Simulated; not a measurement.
# CuSi2Os2, r2SCAN: a self-consistent calculation at fixed positions

Program: an electronic-structure code (development build), plane waves with its own PAW datasets. The cell is a known structure type with other elements put in, at an estimated volume. It was generated, and needn't be a real material.

## Input

Lengths are in Å, energies in eV and positions fractional. Keys for the starting density, mixing and convergence are left out.

```yaml
crystal:
  lattice:
    - [0.0, 3.885661, 0.0]
    - [3.885661, 0.0, 0.0]
    - [1.942831, 1.942831, -4.544128]
  atoms:
    - { symbol: Cu, position: [0.0, 0.0, 0.0] }
    - { symbol: Si, position: [0.3726, 0.3726, 0.2548] }
    - { symbol: Si, position: [0.6274, 0.6274, 0.7452] }
    - { symbol: Os, position: [0.75, 0.25, 0.5] }
    - { symbol: Os, position: [0.25, 0.75, 0.5] }
kpoints:
  mp_grid: { grid: [5, 5, 4], shift: [0.0, 0.0, 0.0] }
magnetization:
  spin_polarized: false
scf:
  occupations: { method: gaussian, width: 0.0295 }
  lower_state_search: "off"
hamiltonian:
  pseudopotentials: { kind: paw }
  xc: r2scan
basis:
  ecutwfc: 500
```

## Result

- Free energy: -30702.9549 eV per cell, -6140.5910 eV per atom (its zero depends on the PAW datasets)
- Energy extrapolated to zero smearing: -30702.9532 eV per cell
- Valence electrons: 59
- k-points at the start of the run: 33
- Spin: not polarised

Electrons near each atom are the smooth valence density's integral over a sphere (radii in Å: Cu 1.40, Si 1.40, Os 1.40). The spheres may overlap, only waves up to 11 Å⁻¹ are summed, and the values aren't ionic charges.

| Atom | Electrons |
|---|---|
| Cu 1 | 18.27 |
| Si 2 | 4.84 |
| Si 3 | 4.84 |
| Os 4 | 15.65 |
| Os 5 | 15.65 |

Long-wave Fourier components of the smooth valence density, as its integral over the cell times exp(-iG·r), in electrons:

| h k l | d, Å | Re | Im |
|---|---|---|---|
| 0 0 1 | 4.544 | -8.23 | 0.00 |
| 0 1 0 | 3.573 | 13.3 | 0.00 |
| 0 1 1 | 3.573 | 13.3 | 0.00 |
| 1 0 0 | 3.573 | 13.3 | 0.00 |
| 1 0 1 | 3.573 | 13.3 | 0.00 |
| 1 -1 0 | 2.748 | -0.97 | 0.00 |
| 1 1 1 | 2.748 | -0.97 | 0.00 |
| 0 1 2 | 2.389 | 13.7 | 0.00 |
| 0 1 -1 | 2.389 | 13.7 | 0.00 |
| 1 0 -1 | 2.389 | 13.7 | 0.00 |
| 1 0 2 | 2.389 | 13.7 | 0.00 |
| 1 1 2 | 2.351 | 26.2 | 0.00 |
| 1 -1 -1 | 2.351 | 26.2 | 0.00 |
| 1 1 0 | 2.351 | 26.2 | 0.00 |

This state isn't known to be the ground state.
